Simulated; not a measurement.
# VNaK2F6, LDA +U: a self-consistent calculation at fixed positions

Program: an electronic-structure code (development build), plane waves with its own PAW datasets. The cell is a known structure type with other elements put in, at an estimated volume. It was generated, and needn't be a real material.

## Input

Lengths are in Å, energies in eV and positions fractional. Keys for the starting density, mixing and convergence are left out.

```yaml
crystal:
  lattice:
    - [0.0, 4.29044384, 4.29044384]
    - [4.29044384, 0.0, 4.29044384]
    - [4.29044384, 4.29044384, 0.0]
  atoms:
    - { symbol: V, position: [0.0, 0.0, 0.0], spin: 2.0 }
    - { symbol: Na, position: [0.5, 0.5, 0.5] }
    - { symbol: K, position: [0.25, 0.25, 0.25] }
    - { symbol: K, position: [0.75, 0.75, 0.75] }
    - { symbol: F, position: [0.769202918, 0.230797082, 0.230797082] }
    - { symbol: F, position: [0.230797082, 0.769202918, 0.769202918] }
    - { symbol: F, position: [0.230797082, 0.769202918, 0.230797082] }
    - { symbol: F, position: [0.769202918, 0.230797082, 0.769202918] }
    - { symbol: F, position: [0.230797082, 0.230797082, 0.769202918] }
    - { symbol: F, position: [0.769202918, 0.769202918, 0.230797082] }
kpoints:
  mp_grid: { grid: [4, 4, 4], shift: [0.0, 0.0, 0.0] }
magnetization:
  spin_polarized: true
scf:
  occupations: { method: gaussian, width: 0.0452 }
hamiltonian:
  pseudopotentials: { kind: paw }
  xc: lda
  hubbard:
    projectors: all-electron-ortho-atomic
    sites: [{ species: V, l: d, u_eff: 5.09 }]
basis:
  ecutwfc: 420
```

## Result

- Free energy: -12091.2100 eV per cell, -1209.1210 eV per atom (its zero depends on the PAW datasets)
- Energy extrapolated to zero smearing: -12091.2100 eV per cell
- Valence electrons: 82
- k-points at the start of the run: 36 (the crystal's symmetry wasn't imposed)
- Spin: collinear
- Total spin moment of the cell: about 2.0 μB

Electrons near each atom are the smooth valence density's integral over a sphere (radii in Å: V 1.40, Na 1.40, K 1.40, F 0.96). The spheres may overlap, only waves up to 11 Å⁻¹ are summed, and the values aren't ionic charges. The spin moments are the program's own, from other spheres that don't overlap.

| Atom | Electrons | Spin moment, μB |
|---|---|---|
| V 1 | 12.60 | 1.56 |
| Na 2 | 8.40 | 0.00 |
| K 3 | 7.78 | 0.00 |
| K 4 | 7.78 | 0.00 |
| F 5 | 6.69 | 0.00 |
| F 6 | 6.69 | 0.00 |
| F 7 | 6.69 | 0.00 |
| F 8 | 6.69 | 0.00 |
| F 9 | 6.69 | 0.00 |
| F 10 | 6.69 | 0.00 |

Eigenvalues of the Hubbard occupation matrices (spin up; spin down):

- V 1 3d: 0.10 0.20 0.20 0.99 0.99; 0.07 0.07 0.08 0.17 0.17

Long-wave Fourier components of the smooth valence density, as its integral over the cell times exp(-iG·r), in electrons:

| h k l | d, Å | Re | Im |
|---|---|---|---|
| 0 0 1 | 4.954 | 7.37 | 0.00 |
| 0 1 0 | 4.954 | 7.40 | 0.00 |
| 1 0 0 | 4.954 | 7.37 | 0.00 |
| 1 1 1 | 4.954 | 7.37 | 0.00 |
| 0 1 1 | 4.290 | 17.4 | 0.00 |
| 1 0 1 | 4.290 | 17.4 | 0.00 |
| 1 1 0 | 4.290 | 17.4 | 0.00 |
| 0 1 -1 | 3.034 | 14.7 | 0.00 |
| 1 0 -1 | 3.034 | 14.5 | 0.00 |
| 1 1 2 | 3.034 | 14.5 | 0.00 |
| 1 2 1 | 3.034 | 14.7 | 0.00 |
| 1 -1 0 | 3.034 | 14.7 | 0.00 |
| 2 1 1 | 3.034 | 14.5 | 0.00 |
| 0 1 2 | 2.587 | -0.13 | 0.00 |

This state isn't known to be the ground state.
